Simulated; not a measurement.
# Fe2O6Ba2, r2SCAN: a self-consistent calculation at fixed positions

Program: an electronic-structure code (development build), plane waves with its own PAW datasets. The cell matches entry 4124844 of the Crystallography Open Database, at 0.987 times its volume per atom.

## Input

Lengths are in Å, energies in eV and positions fractional. Keys for the starting density, mixing and convergence are left out.

```yaml
crystal:
  lattice:
    - [4.00208032, 0.0, 4.00208032]
    - [0.0, 4.00208032, 0.0]
    - [4.00208032, 0.0, -4.00208032]
  atoms:
    - { symbol: Fe, position: [0.0, 0.5, 0.5] }
    - { symbol: Fe, position: [0.5, 0.5, 0.0] }
    - { symbol: O, position: [0.25, 0.5, 0.25] }
    - { symbol: O, position: [0.75, 0.5, 0.75] }
    - { symbol: O, position: [0.25, 0.5, 0.75] }
    - { symbol: O, position: [0.75, 0.5, 0.25] }
    - { symbol: O, position: [0.0, 0.0, 0.5] }
    - { symbol: O, position: [0.5, 0.0, 0.0] }
    - { symbol: Ba, position: [0.0, 0.0, 0.0] }
    - { symbol: Ba, position: [0.5, 0.0, 0.5] }
kpoints:
  mp_grid: { grid: [3, 5, 3], shift: [0.0, 0.5, 0.0] }
magnetization:
  spin_polarized: true
scf:
  occupations: { method: fermi_dirac }
hamiltonian:
  pseudopotentials: { kind: paw }
  xc: r2scan
basis:
  ecutwfc: 500
```

## Result

- Free energy: -24318.4689 eV per cell, -2431.8469 eV per atom (its zero depends on the PAW datasets)
- Energy extrapolated to zero smearing: -24318.4431 eV per cell
- Valence electrons: 88
- k-points at the start of the run: 9
- Spin: collinear
- Total spin moment of the cell: about 8.2 μB

Electrons near each atom are the smooth valence density's integral over a sphere (radii in Å: Fe 1.40, O 0.95, Ba 1.40). The spheres may overlap, only waves up to 11 Å⁻¹ are summed, and the values aren't ionic charges. The spin moments are the program's own, from other spheres that don't overlap.

| Atom | Electrons | Spin moment, μB |
|---|---|---|
| Fe 1 | 15.88 | 3.37 |
| Fe 2 | 15.88 | 3.37 |
| O 3 | 5.66 | 0.15 |
| O 4 | 5.66 | 0.15 |
| O 5 | 5.66 | 0.15 |
| O 6 | 5.66 | 0.15 |
| O 7 | 5.66 | 0.13 |
| O 8 | 5.66 | 0.13 |
| Ba 9 | 7.41 | 0.01 |
| Ba 10 | 7.41 | 0.01 |

Long-wave Fourier components of the smooth valence density, as its integral over the cell times exp(-iG·r), in electrons:

| h k l | d, Å | Re | Im |
|---|---|---|---|
| 0 1 0 | 4.002 | -25.2 | 0.00 |
| 1 0 1 | 4.002 | -25.1 | 0.00 |
| 1 0 -1 | 4.002 | -25.1 | 0.00 |
| 0 0 2 | 2.830 | 18.9 | 0.00 |
| 1 1 1 | 2.830 | 18.9 | 0.00 |
| 1 1 -1 | 2.830 | 18.9 | 0.00 |
| 1 -1 1 | 2.830 | 18.9 | 0.00 |
| 1 -1 -1 | 2.830 | 18.9 | 0.00 |
| 2 0 0 | 2.830 | 18.9 | 0.00 |
| 0 1 2 | 2.311 | 6.43 | 0.00 |
| 0 1 -2 | 2.311 | 6.43 | 0.00 |
| 2 1 0 | 2.311 | 6.43 | 0.00 |
| 2 -1 0 | 2.311 | 6.43 | 0.00 |
| 0 2 0 | 2.001 | 36.6 | 0.00 |

This state isn't known to be the ground state.
